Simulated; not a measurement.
# Si2Br2Zr2, PBE: a self-consistent calculation at fixed positions

Program: an electronic-structure code (development build), plane waves with its own PAW datasets. The cell is a known structure type with other elements put in, then strained and with its atoms displaced. It was generated, and needn't be a real material.

## Input

Lengths are in Å, energies in eV and positions fractional. Keys for the starting density, mixing and convergence are left out.

```yaml
crystal:
  lattice:
    - [3.581092, -0.004838, -0.004767]
    - [-0.004838, 3.614327, -0.003109]
    - [-0.010974, -0.007158, 8.293554]
  atoms:
    - { symbol: Si, position: [0.012744, 0.999923, 0.000609] }
    - { symbol: Si, position: [0.495617, 0.508757, 0.00595] }
    - { symbol: Br, position: [0.981886, 0.508615, 0.631169] }
    - { symbol: Br, position: [0.501617, 0.988235, 0.372972] }
    - { symbol: Zr, position: [0.997791, 0.513863, 0.233824] }
    - { symbol: Zr, position: [0.50356, 0.015842, 0.773167] }
kpoints:
  mp_grid: { grid: [5, 5, 2], shift: [0.5, 0.0, 0.0] }
magnetization:
  spin_polarized: false
scf:
  occupations: { method: fermi_dirac }
  lower_state_search: "off"
hamiltonian:
  pseudopotentials: { kind: paw }
  xc: pbe
basis:
  ecutwfc: 420
```

## Result

- Free energy: -15209.5370 eV per cell, -2534.9228 eV per atom (its zero depends on the PAW datasets)
- Energy extrapolated to zero smearing: -15209.4965 eV per cell
- Valence electrons: 46
- k-points at the start of the run: 26
- Spin: not polarised

Electrons near each atom are the smooth valence density's integral over a sphere (radii in Å: Si 1.40, Br 1.40, Zr 1.40). The spheres may overlap, only waves up to 11 Å⁻¹ are summed, and the values aren't ionic charges.

| Atom | Electrons |
|---|---|
| Si 1 | 3.85 |
| Si 2 | 3.85 |
| Br 3 | 6.25 |
| Br 4 | 6.26 |
| Zr 5 | 10.33 |
| Zr 6 | 10.32 |

Long-wave Fourier components of the smooth valence density, as its integral over the cell times exp(-iG·r), in electrons:

| h k l | d, Å | Re | Im |
|---|---|---|---|
| 0 0 1 | 8.293 | 1.08 | -0.09 |
| 0 0 2 | 4.147 | -11.7 | 0.52 |
| 0 1 0 | 3.614 | -0.01 | 0.50 |
| 1 0 0 | 3.581 | -0.03 | 0.54 |
| 0 1 -1 | 3.315 | -1.07 | -8.61 |
| 0 1 1 | 3.311 | 1.53 | 8.10 |
| 1 0 -1 | 3.291 | 0.10 | 7.87 |
| 1 0 1 | 3.284 | -0.53 | -8.69 |
| 0 0 3 | 2.764 | 1.10 | 0.03 |
| 0 1 -2 | 2.727 | 0.05 | -7.35 |
| 0 1 2 | 2.722 | 0.46 | 7.49 |
| 1 0 -2 | 2.714 | -0.47 | 6.96 |
| 1 0 2 | 2.707 | -0.01 | -7.52 |
| 1 -1 0 | 2.547 | -12.3 | -1.03 |

This state isn't known to be the ground state.
